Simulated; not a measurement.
# Pt6Eu2Si2, PBE: a self-consistent calculation at fixed positions

Program: an electronic-structure code (development build), plane waves with its own PAW datasets. The cell is a known structure type with other elements put in, then strained and with its atoms displaced. It was generated, and needn't be a real material.

## Input

Lengths are in Å, energies in eV and positions fractional. Keys for the starting density, mixing and convergence are left out.

```yaml
crystal:
  lattice:
    - [5.711196, 0.000833, 0.000424]
    - [0.000833, 5.71282, -0.000227]
    - [0.000401, -0.000215, 5.391759]
  atoms:
    - { symbol: Pt, position: [0.996018, 0.469597, 0.152596] }
    - { symbol: Pt, position: [0.503081, 0.012874, 0.824892] }
    - { symbol: Pt, position: [0.247775, 0.236084, 0.487597] }
    - { symbol: Pt, position: [0.192068, 0.771765, 0.451581] }
    - { symbol: Pt, position: [0.773671, 0.762365, 0.543049] }
    - { symbol: Pt, position: [0.745432, 0.234332, 0.480535] }
    - { symbol: Eu, position: [0.975902, 0.968192, 0.015536] }
    - { symbol: Eu, position: [0.472628, 0.491085, 0.009083] }
    - { symbol: Si, position: [0.96483, 0.466581, 0.710418] }
    - { symbol: Si, position: [0.481854, 0.034315, 0.266291] }
kpoints:
  mp_grid: { grid: [3, 3, 4], shift: [0.5, 0.5, 0.5] }
magnetization:
  spin_polarized: false
scf:
  occupations: { method: fermi_dirac }
  lower_state_search: "off"
hamiltonian:
  pseudopotentials: { kind: paw }
  xc: pbe
basis:
  ecutwfc: 420
```

## Result

- Free energy: -93936.3117 eV per cell, -9393.6312 eV per atom (its zero depends on the PAW datasets)
- Energy extrapolated to zero smearing: -93935.4483 eV per cell
- Valence electrons: 150
- k-points at the start of the run: 18
- Spin: not polarised

Electrons near each atom are the smooth valence density's integral over a sphere (radii in Å: Pt 1.40, Eu 1.40, Si 1.40). The spheres may overlap, only waves up to 11 Å⁻¹ are summed, and the values aren't ionic charges.

| Atom | Electrons |
|---|---|
| Pt 1 | 17.27 |
| Pt 2 | 17.23 |
| Pt 3 | 17.37 |
| Pt 4 | 17.24 |
| Pt 5 | 17.33 |
| Pt 6 | 17.43 |
| Eu 7 | 14.83 |
| Eu 8 | 14.77 |
| Si 9 | 4.39 |
| Si 10 | 4.50 |

Long-wave Fourier components of the smooth valence density, as its integral over the cell times exp(-iG·r), in electrons:

| h k l | d, Å | Re | Im |
|---|---|---|---|
| 0 1 0 | 5.713 | 6.18 | -3.44 |
| 1 0 0 | 5.711 | 7.59 | 1.53 |
| 0 0 1 | 5.392 | -17.2 | -4.65 |
| 1 1 0 | 4.040 | -7.41 | 11.1 |
| 1 -1 0 | 4.038 | -5.06 | -6.01 |
| 0 1 -1 | 3.921 | -3.39 | -17.0 |
| 0 1 1 | 3.921 | -9.78 | 18.6 |
| 1 0 1 | 3.921 | -12.1 | -21.0 |
| 1 0 -1 | 3.920 | 2.39 | 19.5 |
| 1 1 1 | 3.233 | 6.46 | -9.57 |
| 1 1 -1 | 3.233 | 9.92 | 9.15 |
| 1 -1 1 | 3.232 | 7.67 | 11.8 |
| 1 -1 -1 | 3.232 | 6.88 | 3.63 |
| 0 2 0 | 2.856 | -1.52 | 7.28 |

This state isn't known to be the ground state.
